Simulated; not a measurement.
# Nd4Sn2Zn10B, PBE: a self-consistent calculation at fixed positions

Program: an electronic-structure code (development build), plane waves with its own PAW datasets. The cell is a crystal's, with a point defect. It was generated, and needn't be a real material.

## Input

Lengths are in Å, energies in eV and positions fractional. Keys for the starting density, mixing and convergence are left out.

```yaml
crystal:
  lattice:
    - [4.290828, 0.007117, 0.134068]
    - [2.132211, -8.201976, 0.030538]
    - [-0.273174, -0.040082, -9.147831]
  atoms:
    - { symbol: Nd, position: [0.796996, 0.403864, 0.750293] }
    - { symbol: Nd, position: [0.201752, 0.595859, 0.254382] }
    - { symbol: Nd, position: [0.990256, 0.99777, 0.001772] }
    - { symbol: Nd, position: [0.003003, 0.997627, 0.492873] }
    - { symbol: Sn, position: [0.456203, 0.098976, 0.746922] }
    - { symbol: Sn, position: [0.547363, 0.883582, 0.253818] }
    - { symbol: Zn, position: [0.199713, 0.631426, 0.886406] }
    - { symbol: Zn, position: [0.801517, 0.363702, 0.390265] }
    - { symbol: Zn, position: [0.83663, 0.364209, 0.108911] }
    - { symbol: Zn, position: [0.166207, 0.634543, 0.60433] }
    - { symbol: Zn, position: [0.360036, 0.312889, 0.978923] }
    - { symbol: Zn, position: [0.651183, 0.6993, 0.481004] }
    - { symbol: Zn, position: [0.643926, 0.700275, 0.007924] }
    - { symbol: Zn, position: [0.354967, 0.317964, 0.527242] }
    - { symbol: Zn, position: [0.619582, 0.782572, 0.744358] }
    - { symbol: Zn, position: [0.395564, 0.217642, 0.240886] }
    - { symbol: B, position: [0.217517, 0.81691, 0.776386] }
kpoints:
  mp_grid: { grid: [4, 3, 2], shift: [0.5, 0.5, 0.0] }
magnetization:
  spin_polarized: false
scf:
  occupations: { method: fermi_dirac }
  lower_state_search: "off"
hamiltonian:
  pseudopotentials: { kind: paw }
  xc: pbe
basis:
  ecutwfc: 420
```

## Result

- Free energy: -74715.0767 eV per cell, -4395.0045 eV per atom (its zero depends on the PAW datasets)
- Energy extrapolated to zero smearing: -74713.8292 eV per cell
- Valence electrons: 207
- k-points at the start of the run: 12
- Spin: not polarised

Electrons near each atom are the smooth valence density's integral over a sphere (radii in Å: Nd 1.40, Sn 1.40, Zn 1.40, B 1.15). The spheres may overlap, only waves up to 11 Å⁻¹ are summed, and the values aren't ionic charges.

| Atom | Electrons |
|---|---|
| Nd 1 | 11.59 |
| Nd 2 | 11.57 |
| Nd 3 | 11.55 |
| Nd 4 | 11.53 |
| Sn 5 | 12.40 |
| Sn 6 | 12.48 |
| Zn 7 | 11.79 |
| Zn 8 | 11.40 |
| Zn 9 | 11.43 |
| Zn 10 | 11.58 |
| Zn 11 | 11.45 |
| Zn 12 | 11.53 |
| Zn 13 | 11.45 |
| Zn 14 | 11.43 |
| Zn 15 | 11.95 |
| Zn 16 | 11.31 |
| B 17 | 3.15 |

Long-wave Fourier components of the smooth valence density, as its integral over the cell times exp(-iG·r), in electrons:

| h k l | d, Å | Re | Im |
|---|---|---|---|
| 0 0 1 | 9.135 | -0.43 | 3.51 |
| 0 1 0 | 8.205 | -16.1 | 4.38 |
| 0 1 1 | 6.131 | -10.8 | -1.08 |
| 0 1 -1 | 6.078 | 11.8 | -1.74 |
| 0 0 2 | 4.567 | 3.40 | 1.09 |
| 1 0 0 | 4.149 | -18.5 | -0.44 |
| 1 1 0 | 4.143 | -13.3 | 1.57 |
| 0 2 0 | 4.103 | -24.2 | 5.37 |
| 0 1 2 | 4.005 | -10.4 | -1.33 |
| 0 1 -2 | 3.976 | -3.00 | -0.91 |
| 1 0 -1 | 3.868 | -4.77 | -0.42 |
| 1 1 -1 | 3.856 | 5.37 | -1.03 |
| 0 2 1 | 3.755 | 14.4 | 0.36 |
| 0 2 -1 | 3.730 | -15.9 | -0.12 |

This state isn't known to be the ground state.
